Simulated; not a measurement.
# Tm2Nb2O6, a composed functional: a self-consistent calculation at fixed positions

Program: an electronic-structure code (development build), plane waves with its own PAW datasets. The cell is a known structure type with other elements put in, then strained and with its atoms displaced. It was generated, and needn't be a real material.

## Input

Lengths are in Å, energies in eV and positions fractional. Keys for the starting density, mixing and convergence are left out.

```yaml
crystal:
  lattice:
    - [2.69769, 4.92961, 0.078601]
    - [-2.886026, 5.038346, 0.117231]
    - [-2.856958, 1.814356, 4.867244]
  atoms:
    - { symbol: Tm, position: [0.255569, 0.488289, 0.75791] }
    - { symbol: Tm, position: [0.752796, 0.50378, 0.234693] }
    - { symbol: Nb, position: [0.010682, 0.002058, 0.005332] }
    - { symbol: Nb, position: [0.485432, 0.013578, 0.489011] }
    - { symbol: O, position: [0.142831, 0.100284, 0.25627] }
    - { symbol: O, position: [0.756137, 0.889065, 0.252712] }
    - { symbol: O, position: [0.353206, 0.499825, 0.248598] }
    - { symbol: O, position: [0.852168, 0.882871, 0.759424] }
    - { symbol: O, position: [0.24573, 0.114282, 0.7462] }
    - { symbol: O, position: [0.642313, 0.508996, 0.750919] }
kpoints:
  mp_grid: { grid: [4, 5, 4], shift: [0.5, 0.5, 0.0] }
magnetization:
  spin_polarized: false
scf:
  occupations: { method: fermi_dirac }
  lower_state_search: standard
hamiltonian:
  pseudopotentials: { kind: paw }
  xc: { exchange: r2scan, correlation: pbesol }
basis:
  ecutwfc: 500
```

## Result

- Free energy: -38441.6413 eV per cell, -3844.1641 eV per atom (its zero depends on the PAW datasets)
- Energy extrapolated to zero smearing: -38441.3212 eV per cell
- Valence electrons: 108
- k-points at the start of the run: 40
- Spin: not polarised

Electrons near each atom are the smooth valence density's integral over a sphere (radii in Å: Tm 1.40, Nb 1.40, O 0.95). The spheres may overlap, only waves up to 11 Å⁻¹ are summed, and the values aren't ionic charges.

| Atom | Electrons |
|---|---|
| Tm 1 | 20.95 |
| Tm 2 | 20.96 |
| Nb 3 | 11.45 |
| Nb 4 | 11.46 |
| O 5 | 5.78 |
| O 6 | 5.75 |
| O 7 | 5.78 |
| O 8 | 5.71 |
| O 9 | 5.79 |
| O 10 | 5.76 |

Long-wave Fourier components of the smooth valence density, as its integral over the cell times exp(-iG·r), in electrons:

| h k l | d, Å | Re | Im |
|---|---|---|---|
| 0 0 1 | 4.812 | 2.81 | -0.88 |
| 0 1 1 | 4.726 | -1.23 | -0.39 |
| 1 1 0 | 4.650 | -2.20 | -0.78 |
| 1 0 0 | 4.558 | 0.02 | -1.40 |
| 1 1 1 | 4.176 | -12.8 | -1.55 |
| 0 1 0 | 4.024 | -13.5 | -1.09 |
| 1 0 -1 | 3.977 | -12.9 | 2.42 |
| 0 1 2 | 2.960 | 39.2 | 2.17 |
| 1 2 1 | 2.901 | 31.5 | 0.31 |
| 1 0 1 | 2.894 | 38.5 | 0.40 |
| 1 1 -1 | 2.868 | 38.4 | -0.18 |
| 2 1 0 | 2.806 | 31.1 | -1.58 |
| 1 -1 -1 | 2.790 | 31.4 | -1.98 |
| 1 1 2 | 2.542 | -2.88 | -1.75 |

This state isn't known to be the ground state.
